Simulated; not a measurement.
# Rh3Th, HSE06: a self-consistent calculation at fixed positions

Program: an electronic-structure code (development build), plane waves with its own PAW datasets. The cell matches entry 1522560 of the Crystallography Open Database, at 1.023 times its volume per atom.

## Input

Lengths are in Å, energies in eV and positions fractional. Keys for the starting density, mixing and convergence are left out.

```yaml
crystal:
  lattice:
    - [4.177287, 0.0, 0.0]
    - [0.0, 4.177287, 0.0]
    - [0.0, 0.0, 4.177287]
  atoms:
    - { symbol: Rh, position: [0.0, 0.5, 0.5] }
    - { symbol: Rh, position: [0.5, 0.0, 0.5] }
    - { symbol: Rh, position: [0.5, 0.5, 0.0] }
    - { symbol: Th, position: [0.0, 0.0, 0.0] }
kpoints:
  mp_grid: { grid: [3, 3, 3], shift: [0, 0, 0] }
magnetization:
  spin_polarized: false
scf:
  occupations: { method: fermi_dirac, width: 0.08 }
hamiltonian:
  pseudopotentials: { kind: paw }
  xc: hse06
basis:
  ecutwfc: 420
```

## Result

The hybrid ran on the mesh above. Its free energy and density were then corrected to a 4×4×4 mesh, by adding the change that a PBE run showed between the two meshes.

- Free energy: -32453.2244 eV per cell, -8113.3061 eV per atom (its zero depends on the PAW datasets)
- Valence electrons: 63
- k-points at the start of the run: 4
- Spin: not polarised

Electrons near each atom are the smooth valence density's integral over a sphere (radii in Å: Rh 1.40, Th 1.40). The spheres may overlap, only waves up to 11 Å⁻¹ are summed, and the values aren't ionic charges.

| Atom | Electrons |
|---|---|
| Rh 1 | 16.27 |
| Rh 2 | 16.27 |
| Rh 3 | 16.27 |
| Th 4 | 8.67 |

Long-wave Fourier components of the smooth valence density, as its integral over the cell times exp(-iG·r), in electrons:

| h k l | d, Å | Re | Im |
|---|---|---|---|
| 0 0 1 | 4.177 | -6.87 | 0.00 |
| 0 1 0 | 4.177 | -6.87 | 0.00 |
| 1 0 0 | 4.177 | -6.87 | 0.00 |
| 0 1 1 | 2.954 | -6.92 | 0.00 |
| 0 1 -1 | 2.954 | -6.92 | 0.00 |
| 1 0 1 | 2.954 | -6.92 | 0.00 |
| 1 0 -1 | 2.954 | -6.92 | 0.00 |
| 1 1 0 | 2.954 | -6.92 | 0.00 |
| 1 -1 0 | 2.954 | -6.92 | 0.00 |
| 1 1 1 | 2.412 | 27.9 | 0.00 |
| 1 1 -1 | 2.412 | 27.9 | 0.00 |
| 1 -1 1 | 2.412 | 27.9 | 0.00 |
| 1 -1 -1 | 2.412 | 27.9 | 0.00 |
| 0 0 2 | 2.089 | 22.6 | 0.00 |

This state isn't known to be the ground state.
